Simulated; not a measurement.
# In5CoHo, a composed functional: a self-consistent calculation at fixed positions

Program: an electronic-structure code (development build), plane waves with its own PAW datasets. The cell is strained, with displaced atoms. It was generated, and needn't be a real material.

## Input

Lengths are in Å, energies in eV and positions fractional. Keys for the starting density, mixing and convergence are left out.

```yaml
crystal:
  lattice:
    - [4.523963, 0.016417, 0.046682]
    - [0.016417, 4.667071, 0.022769]
    - [0.076085, 0.03711, 7.273684]
  atoms:
    - { symbol: In, position: [0.005535, 0.522251, 0.324564] }
    - { symbol: In, position: [0.503015, 0.995838, 0.306485] }
    - { symbol: In, position: [0.000324, 0.50046, 0.6946] }
    - { symbol: In, position: [0.510942, 0.013624, 0.674181] }
    - { symbol: Co, position: [0.997249, 0.014389, 0.500142] }
    - { symbol: In, position: [0.504738, 0.486411, 0.997988] }
    - { symbol: Ho, position: [0.988268, 0.971344, 0.988916] }
kpoints:
  mp_grid: { grid: [4, 4, 3], shift: [0.5, 0.0, 0.5] }
magnetization:
  spin_polarized: false
scf:
  occupations: { method: fermi_dirac, width: 0.0246 }
  lower_state_search: "off"
hamiltonian:
  pseudopotentials: { kind: paw }
  xc: { exchange: rpbe, correlation: lda }
basis:
  ecutwfc: 420
```

## Result

- Free energy: -44876.0202 eV per cell, -6410.8600 eV per atom (its zero depends on the PAW datasets)
- Energy extrapolated to zero smearing: -44875.9921 eV per cell
- Valence electrons: 103
- k-points at the start of the run: 24
- Spin: not polarised

Electrons near each atom are the smooth valence density's integral over a sphere (radii in Å: In 1.40, Co 1.39, Ho 1.40). The spheres may overlap, only waves up to 11 Å⁻¹ are summed, and the values aren't ionic charges.

| Atom | Electrons |
|---|---|
| In 1 | 11.61 |
| In 2 | 11.65 |
| In 3 | 11.63 |
| In 4 | 11.67 |
| Co 5 | 16.79 |
| In 6 | 11.55 |
| Ho 7 | 19.03 |

Long-wave Fourier components of the smooth valence density, as its integral over the cell times exp(-iG·r), in electrons:

| h k l | d, Å | Re | Im |
|---|---|---|---|
| 0 0 1 | 7.272 | -3.93 | 1.49 |
| 0 1 0 | 4.667 | 21.8 | 1.69 |
| 1 0 0 | 4.523 | 21.8 | 2.32 |
| 0 1 1 | 3.945 | -6.20 | 3.04 |
| 0 1 -1 | 3.910 | -9.88 | 3.07 |
| 1 0 1 | 3.877 | -8.36 | 2.92 |
| 1 0 -1 | 3.806 | -6.83 | -0.91 |
| 0 0 2 | 3.636 | 14.1 | 2.34 |
| 1 1 0 | 3.259 | 2.79 | 5.76 |
| 1 -1 0 | 3.237 | 2.95 | -1.66 |
| 1 1 1 | 2.999 | 19.9 | 4.67 |
| 1 -1 1 | 2.966 | 20.1 | -2.36 |
| 1 1 -1 | 2.950 | 19.9 | 2.62 |
| 1 -1 -1 | 2.948 | 20.3 | -4.36 |

This state isn't known to be the ground state.
